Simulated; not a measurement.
# P2ZrH2O6, r2SCAN: a self-consistent calculation at fixed positions

Program: an electronic-structure code (development build), plane waves with its own PAW datasets. The cell is a slab in vacuum. It was generated, and needn't be a real material.

## Input

Lengths are in Å, energies in eV and positions fractional. Keys for the starting density, mixing and convergence are left out.

```yaml
crystal:
  lattice:
    - [5.728457, 0.0, 0.0]
    - [0.180639, -5.469362, 0.0]
    - [0.0, 0.0, 14.452729]
  atoms:
    - { symbol: P, position: [0.293885, 0.263739, 0.267314] }
    - { symbol: P, position: [0.701641, 0.249056, 0.054952] }
    - { symbol: Zr, position: [0.995697, 0.754679, 0.163906] }
    - { symbol: H, position: [0.546706, 0.263318, 0.27447] }
    - { symbol: H, position: [0.447094, 0.247, 0.055649] }
    - { symbol: O, position: [0.199047, 0.486343, 0.220836] }
    - { symbol: O, position: [0.21233, 0.028771, 0.225174] }
    - { symbol: O, position: [0.206698, 0.755652, 0.047422] }
    - { symbol: O, position: [0.778095, 0.024384, 0.102665] }
    - { symbol: O, position: [0.790447, 0.495249, 0.107134] }
    - { symbol: O, position: [0.78087, 0.763314, 0.2852] }
kpoints:
  mp_grid: { grid: [3, 4, 1], shift: [0.0, 0.5, 0.0] }
magnetization:
  spin_polarized: false
scf:
  occupations: { method: gaussian, width: 0.152 }
  lower_state_search: "off"
hamiltonian:
  pseudopotentials: { kind: paw }
  xc: r2scan
basis:
  ecutwfc: 500
```

## Result

- Free energy: -9153.1317 eV per cell, -832.1029 eV per atom (its zero depends on the PAW datasets)
- Energy extrapolated to zero smearing: -9153.0828 eV per cell
- Valence electrons: 60
- k-points at the start of the run: 6
- Spin: not polarised

Electrons near each atom are the smooth valence density's integral over a sphere (radii in Å: P 1.39, Zr 1.40, H 0.66, O 0.95). The spheres may overlap, only waves up to 11 Å⁻¹ are summed, and the values aren't ionic charges.

| Atom | Electrons |
|---|---|
| P 1 | 7.45 |
| P 2 | 6.93 |
| Zr 3 | 10.30 |
| H 4 | 0.67 |
| H 5 | 0.68 |
| O 6 | 5.98 |
| O 7 | 5.89 |
| O 8 | 5.44 |
| O 9 | 5.97 |
| O 10 | 5.79 |
| O 11 | 5.41 |

Long-wave Fourier components of the smooth valence density, as its integral over the cell times exp(-iG·r), in electrons:

| h k l | d, Å | Re | Im |
|---|---|---|---|
| 0 0 1 | 14.453 | 26.4 | -43.9 |
| 0 0 2 | 7.226 | -14.1 | -26.6 |
| 1 0 0 | 5.725 | 13.8 | 0.53 |
| 0 1 0 | 5.469 | 0.48 | 9.83 |
| 1 0 1 | 5.323 | 5.04 | -7.92 |
| 1 0 -1 | 5.323 | 8.41 | 14.6 |
| 0 1 1 | 5.115 | 7.52 | 4.13 |
| 0 1 -1 | 5.115 | -7.23 | 4.56 |
| 0 0 3 | 4.818 | -7.85 | -0.62 |
| 1 0 2 | 4.488 | -1.76 | -2.72 |
| 1 0 -2 | 4.488 | -9.17 | 17.4 |
| 0 1 2 | 4.361 | 5.07 | -2.14 |
| 0 1 -2 | 4.361 | -4.72 | -2.61 |
| 1 1 0 | 4.022 | -1.08 | 12.6 |

This state isn't known to be the ground state.
